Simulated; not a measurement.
# Ni2Bi4, PBEsol with spin-orbit coupling: a self-consistent calculation at fixed positions

Program: an electronic-structure code (development build), plane waves with its own PAW datasets. The cell is strained, with displaced atoms. It was generated, and needn't be a real material.

## Input

Lengths are in Å, energies in eV and positions fractional. Keys for the starting density, mixing and convergence are left out.

```yaml
crystal:
  lattice:
    - [-0.021759, 4.04773, -0.013848]
    - [6.643302, -2.058344, -0.081293]
    - [1.162873, 0.012886, -5.551602]
  atoms:
    - { symbol: Ni, position: [0.22575, 0.463931, 0.647651] }
    - { symbol: Ni, position: [0.766565, 0.536034, 0.346001] }
    - { symbol: Bi, position: [0.406253, 0.838791, 0.3038] }
    - { symbol: Bi, position: [0.593624, 0.176737, 0.702371] }
    - { symbol: Bi, position: [0.163139, 0.318785, 0.18813] }
    - { symbol: Bi, position: [0.840666, 0.680979, 0.818167] }
kpoints:
  mp_grid: { grid: [5, 3, 3], shift: [0.0, 0.0, 0.5] }
magnetization:
  noncollinear: true
  spin_orbit: true
scf:
  occupations: { method: cold, width: 0.0171 }
hamiltonian:
  pseudopotentials: { kind: paw_fr }
  xc: pbesol
basis:
  ecutwfc: 420
```

## Result

- Free energy: -60742.1248 eV per cell, -10123.6875 eV per atom (its zero depends on the PAW datasets)
- Energy extrapolated to zero smearing: -60742.1248 eV per cell
- Valence electrons: 96
- k-points at the start of the run: 23
- Spin: spinor wavefunctions, with every site's spin moment under 0.01 μB

Electrons near each atom are the smooth valence density's integral over a sphere (radii in Å: Ni 1.38, Bi 1.40). The spheres may overlap, only waves up to 11 Å⁻¹ are summed, and the values aren't ionic charges.

| Atom | Electrons |
|---|---|
| Ni 1 | 17.59 |
| Ni 2 | 17.58 |
| Bi 3 | 12.82 |
| Bi 4 | 12.86 |
| Bi 5 | 12.83 |
| Bi 6 | 12.82 |

Long-wave Fourier components of the smooth valence density, as its integral over the cell times exp(-iG·r), in electrons:

| h k l | d, Å | Re | Im |
|---|---|---|---|
| 0 1 0 | 6.473 | -31.1 | -0.62 |
| 0 0 1 | 5.535 | -17.2 | -0.43 |
| 0 1 1 | 4.750 | 16.7 | -0.13 |
| 1 -1 0 | 3.876 | -3.82 | -0.93 |
| 1 0 0 | 3.850 | -2.13 | -0.04 |
| 0 1 -1 | 3.816 | 5.39 | 0.60 |
| 1 0 1 | 3.272 | 6.36 | 1.31 |
| 1 -1 -1 | 3.266 | 9.21 | -0.16 |
| 0 2 0 | 3.237 | 5.42 | 0.86 |
| 0 2 1 | 3.104 | -1.31 | -2.49 |
| 1 -1 1 | 3.091 | 3.73 | -1.23 |
| 1 0 -1 | 3.060 | 4.42 | 0.27 |
| 1 -2 0 | 2.970 | -24.6 | -0.06 |
| 1 1 0 | 2.935 | -23.4 | -0.12 |

This state isn't known to be the ground state.
